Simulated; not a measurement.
# Pd3Nd, a composed functional: a self-consistent calculation at fixed positions

Program: an electronic-structure code (development build), plane waves with its own PAW datasets. The cell matches entry 1522672 of the Crystallography Open Database, at 0.996 times its volume per atom.

## Input

Lengths are in Å, energies in eV and positions fractional. Keys for the starting density, mixing and convergence are left out.

```yaml
crystal:
  lattice:
    - [4.12438234, 0.0, 0.0]
    - [0.0, 4.12438234, 0.0]
    - [0.0, 0.0, 4.12438234]
  atoms:
    - { symbol: Pd, position: [0.0, 0.5, 0.5], spin: 1.0 }
    - { symbol: Pd, position: [0.5, 0.0, 0.5], spin: 1.0 }
    - { symbol: Pd, position: [0.5, 0.5, 0.0], spin: 1.0 }
    - { symbol: Nd, position: [0.0, 0.0, 0.0], spin: 3.0 }
kpoints:
  mp_grid: { grid: [3, 3, 3], shift: [0, 0, 0] }
magnetization:
  spin_polarized: true
scf:
  occupations: { method: cold, width: 0.0256 }
hamiltonian:
  pseudopotentials: { kind: paw }
  xc:
    exchange: pbe
    correlation: pbe
    exx: { coeff: 0.463, omega: 0.182 }
basis:
  ecutwfc: 420
```

## Result

The hybrid ran on the mesh above. Its free energy and density were then corrected to a 5×5×5 mesh, by adding the change that a PBE run showed between the two meshes.

- Free energy: -28273.5443 eV per cell, -7068.3861 eV per atom (its zero depends on the PAW datasets)
- Valence electrons: 68
- Spin: collinear
- Total spin moment of the cell: about 3.3 μB

Electrons near each atom are the smooth valence density's integral over a sphere (radii in Å: Pd 1.40, Nd 1.40). The spheres may overlap, only waves up to 11 Å⁻¹ are summed, and the values aren't ionic charges. The spin moments are the program's own, from other spheres that don't overlap.

| Atom | Electrons | Spin moment, μB |
|---|---|---|
| Pd 1 | 17.44 | 0.01 |
| Pd 2 | 17.44 | 0.00 |
| Pd 3 | 17.44 | 0.00 |
| Nd 4 | 11.56 | 3.01 |

Long-wave Fourier components of the smooth valence density, as its integral over the cell times exp(-iG·r), in electrons:

| h k l | d, Å | Re | Im |
|---|---|---|---|
| 0 0 1 | 4.124 | -5.36 | 0.00 |
| 0 1 0 | 4.124 | -5.35 | 0.00 |
| 1 0 0 | 4.124 | -5.35 | 0.00 |
| 0 1 1 | 2.916 | -5.21 | 0.00 |
| 0 1 -1 | 2.916 | -5.22 | 0.00 |
| 1 0 1 | 2.916 | -5.21 | 0.00 |
| 1 0 -1 | 2.916 | -5.21 | 0.00 |
| 1 1 0 | 2.916 | -5.22 | 0.00 |
| 1 -1 0 | 2.916 | -5.21 | 0.00 |
| 1 1 1 | 2.381 | 32.7 | 0.00 |
| 1 1 -1 | 2.381 | 32.7 | 0.00 |
| 1 -1 1 | 2.381 | 32.7 | 0.00 |
| 1 -1 -1 | 2.381 | 32.7 | 0.00 |
| 0 0 2 | 2.062 | 26.8 | 0.00 |

This state isn't known to be the ground state. An open f shell has many self-consistent states, and a run often ends in a higher one.
